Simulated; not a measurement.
# SeF4, r2SCAN: a self-consistent calculation at fixed positions

Program: an electronic-structure code (development build), plane waves with its own PAW datasets. The system is an isolated atom, molecule or cluster in a periodic box.

## Input

Lengths are in Å, energies in eV and positions fractional. Keys for the starting density, mixing and convergence are left out.

```yaml
crystal:
  lattice:
    - [11.714053, 0.0, 0.0]
    - [0.0, 11.844752, 0.0]
    - [0.0, 0.0, 11.567671]
  atoms:
    - { symbol: Se, position: [0.473369429, 0.492664231, 0.463735499] }
    - { symbol: F, position: [0.442713045, 0.609154556, 0.400207387] }
    - { symbol: F, position: [0.604793714, 0.457813886, 0.406702535] }
    - { symbol: F, position: [0.395206286, 0.390845444, 0.452517928] }
    - { symbol: F, position: [0.500911441, 0.521176497, 0.599792613] }
kpoints:
  mp_grid: { grid: [1, 1, 1], shift: [0.0, 0.0, 0.0] }
magnetization:
  spin_polarized: false
scf:
  occupations: { method: fermi_dirac }
  lower_state_search: "off"
hamiltonian:
  pseudopotentials: { kind: paw }
  xc: r2scan
total_charge: -1
basis:
  ecutwfc: 500
```

## Result

- Free energy: -8709.8427 eV per cell, -1741.9685 eV per atom (its zero depends on the PAW datasets)
- Energy extrapolated to zero smearing: -8709.7491 eV per cell
- Valence electrons: 45
- k-points at the start of the run: 1
- Spin: not polarised

Electrons near each atom are the smooth valence density's integral over a sphere (radii in Å: Se 1.40, F 0.96). The spheres may overlap, only waves up to 11 Å⁻¹ are summed, and the values aren't ionic charges.

| Atom | Electrons |
|---|---|
| Se 1 | 19.26 |
| F 2 | 6.90 |
| F 3 | 6.79 |
| F 4 | 7.01 |
| F 5 | 6.86 |

Long-wave Fourier components of the smooth valence density, as its integral over the cell times exp(-iG·r), in electrons:

| h k l | d, Å | Re | Im |
|---|---|---|---|
| 0 1 0 | 11.845 | -39.5 | -1.58 |
| 1 0 0 | 11.714 | -39.4 | -4.92 |
| 0 0 1 | 11.568 | -38.4 | -9.31 |
| 1 1 0 | 8.329 | 35.5 | 3.92 |
| 1 -1 0 | 8.329 | 35.7 | 2.90 |
| 0 1 1 | 8.276 | 34.2 | 9.67 |
| 0 1 -1 | 8.276 | 35.0 | -5.62 |
| 1 0 1 | 8.231 | 33.6 | 12.4 |
| 1 0 -1 | 8.231 | 35.3 | -2.82 |
| 1 1 1 | 6.759 | -30.3 | -11.3 |
| 1 1 -1 | 6.759 | -31.1 | 2.39 |
| 1 -1 1 | 6.759 | -31.4 | -7.84 |
| 1 -1 -1 | 6.759 | -31.9 | 3.03 |
| 0 2 0 | 5.922 | 28.5 | 2.84 |

This state isn't known to be the ground state.
